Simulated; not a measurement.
# I6PdCs2, PBE: a self-consistent calculation at fixed positions

Program: an electronic-structure code (development build), plane waves with its own PAW datasets. The cell is a slab in vacuum. It was generated, and needn't be a real material.

## Input

Lengths are in Å, energies in eV and positions fractional. Keys for the starting density, mixing and convergence are left out.

```yaml
crystal:
  lattice:
    - [11.648223, 0.0, 0.0]
    - [-0.490517, 7.706909, 0.0]
    - [0.0, 0.0, 14.965693]
  atoms:
    - { symbol: I, position: [0.357303, 0.877725, 0.063782] }
    - { symbol: I, position: [0.626784, 0.622733, 0.204621] }
    - { symbol: I, position: [0.883229, 0.88126, 0.066105] }
    - { symbol: I, position: [0.130075, 0.647119, 0.190026] }
    - { symbol: I, position: [0.123492, 0.118395, 0.192851] }
    - { symbol: I, position: [0.623708, 0.138166, 0.204228] }
    - { symbol: Pd, position: [0.124654, 0.88632, 0.06517] }
    - { symbol: Cs, position: [0.366539, 0.378226, 0.065255] }
    - { symbol: Cs, position: [0.87013, 0.385163, 0.067401] }
kpoints:
  mp_grid: { grid: [2, 3, 1], shift: [0.0, 0.5, 0.0] }
magnetization:
  spin_polarized: false
scf:
  occupations: { method: fermi_dirac }
  lower_state_search: "off"
hamiltonian:
  pseudopotentials: { kind: paw }
  xc: pbe
basis:
  ecutwfc: 420
```

## Result

- Free energy: -63396.4868 eV per cell, -7044.0541 eV per atom (its zero depends on the PAW datasets)
- Energy extrapolated to zero smearing: -63396.3863 eV per cell
- Valence electrons: 138
- k-points at the start of the run: 4
- Spin: not polarised

Electrons near each atom are the smooth valence density's integral over a sphere (radii in Å: I 1.40, Pd 1.40, Cs 1.40). The spheres may overlap, only waves up to 11 Å⁻¹ are summed, and the values aren't ionic charges.

| Atom | Electrons |
|---|---|
| I 1 | 15.05 |
| I 2 | 14.96 |
| I 3 | 15.04 |
| I 4 | 15.04 |
| I 5 | 15.04 |
| I 6 | 14.96 |
| Pd 7 | 17.14 |
| Cs 8 | 6.67 |
| Cs 9 | 6.68 |

Long-wave Fourier components of the smooth valence density, as its integral over the cell times exp(-iG·r), in electrons:

| h k l | d, Å | Re | Im |
|---|---|---|---|
| 0 0 1 | 14.966 | 83.3 | -90.2 |
| 1 0 0 | 11.625 | 14.1 | -14.3 |
| 1 0 1 | 9.181 | 9.68 | -19.6 |
| 1 0 -1 | 9.181 | 19.3 | -9.75 |
| 0 1 0 | 7.707 | 25.7 | 23.5 |
| 0 0 2 | 7.483 | -6.75 | -83.0 |
| 0 1 1 | 6.852 | 32.1 | 10.6 |
| 0 1 -1 | 6.852 | 13.3 | 31.5 |
| 1 -1 0 | 6.620 | 1.47 | -22.3 |
| 1 0 2 | 6.292 | -1.10 | -23.9 |
| 1 0 -2 | 6.292 | 23.2 | 1.31 |
| 1 1 0 | 6.243 | 22.8 | -1.32 |
| 1 -1 1 | 6.054 | -9.88 | -18.7 |
| 1 -1 -1 | 6.054 | 11.7 | -16.9 |

This state isn't known to be the ground state.
